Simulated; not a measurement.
# Cl8Li6Mg, r2SCAN: a self-consistent calculation at fixed positions

Program: an electronic-structure code (development build), plane waves with its own PAW datasets. The cell is a crystal's, with a point defect. It was generated, and needn't be a real material.

## Input

Lengths are in Å, energies in eV and positions fractional. Keys for the starting density, mixing and convergence are left out.

```yaml
crystal:
  lattice:
    - [-0.146767, 5.273839, 5.230234]
    - [4.981223, 0.130796, 4.952671]
    - [5.237986, 5.25304, -0.125967]
  atoms:
    - { symbol: Cl, position: [0.743934, 0.245839, 0.263107] }
    - { symbol: Cl, position: [0.222796, 0.755242, 0.251047] }
    - { symbol: Li, position: [0.238256, 0.805405, 0.723979] }
    - { symbol: Cl, position: [0.715535, 0.240099, 0.763456] }
    - { symbol: Cl, position: [0.184838, 0.255127, 0.738244] }
    - { symbol: Cl, position: [0.769351, 0.751622, 0.250038] }
    - { symbol: Cl, position: [0.327472, 0.236303, 0.201403] }
    - { symbol: Cl, position: [0.76918, 0.732546, 0.735024] }
    - { symbol: Li, position: [0.544573, 0.975041, 0.988825] }
    - { symbol: Cl, position: [0.525255, 0.984314, 0.493355] }
    - { symbol: Li, position: [0.02881, 0.501034, 0.466309] }
    - { symbol: Li, position: [0.001613, 0.437547, 0.027446] }
    - { symbol: Li, position: [0.524736, 0.418014, 0.996969] }
    - { symbol: Li, position: [0.019827, 0.003169, 0.522053] }
    - { symbol: Mg, position: [0.996757, 0.972003, 0.999897] }
kpoints:
  mp_grid: { grid: [3, 3, 3], shift: [0.5, 0.0, 0.5] }
magnetization:
  spin_polarized: false
scf:
  occupations: { method: fermi_dirac }
  lower_state_search: "off"
hamiltonian:
  pseudopotentials: { kind: paw }
  xc: r2scan
basis:
  ecutwfc: 500
```

## Result

- Free energy: -11844.2834 eV per cell, -789.6189 eV per atom (its zero depends on the PAW datasets)
- Energy extrapolated to zero smearing: -11844.2512 eV per cell
- Valence electrons: 84
- k-points at the start of the run: 14
- Spin: not polarised

Electrons near each atom are the smooth valence density's integral over a sphere (radii in Å: Cl 1.28, Li 1.40, Mg 1.40). The spheres may overlap, only waves up to 11 Å⁻¹ are summed, and the values aren't ionic charges.

| Atom | Electrons |
|---|---|
| Cl 1 | 6.29 |
| Cl 2 | 6.27 |
| Li 3 | 2.52 |
| Cl 4 | 6.30 |
| Cl 5 | 6.29 |
| Cl 6 | 6.30 |
| Cl 7 | 6.33 |
| Cl 8 | 6.24 |
| Li 9 | 2.74 |
| Cl 10 | 6.35 |
| Li 11 | 2.86 |
| Li 12 | 2.66 |
| Li 13 | 3.37 |
| Li 14 | 2.44 |
| Mg 15 | 9.02 |

Long-wave Fourier components of the smooth valence density, as its integral over the cell times exp(-iG·r), in electrons:

| h k l | d, Å | Re | Im |
|---|---|---|---|
| 1 0 0 | 6.148 | 6.11 | 6.25 |
| 0 0 1 | 6.115 | 5.79 | -4.10 |
| 1 1 1 | 5.918 | 16.3 | -0.45 |
| 0 1 0 | 5.721 | 13.6 | -3.40 |
| 1 0 1 | 5.195 | 3.41 | 2.19 |
| 0 1 1 | 5.170 | 4.62 | -2.31 |
| 1 1 0 | 5.141 | -2.61 | 5.31 |
| 1 0 -1 | 3.797 | 7.87 | -1.90 |
| 2 1 1 | 3.711 | 0.18 | -7.06 |
| 1 1 2 | 3.708 | 2.40 | 3.67 |
| 1 -1 0 | 3.623 | 2.63 | -4.13 |
| 0 1 -1 | 3.600 | -1.21 | -3.09 |
| 1 2 1 | 3.510 | 8.64 | 5.09 |
| 0 1 2 | 3.198 | 8.12 | 1.31 |

This state isn't known to be the ground state.
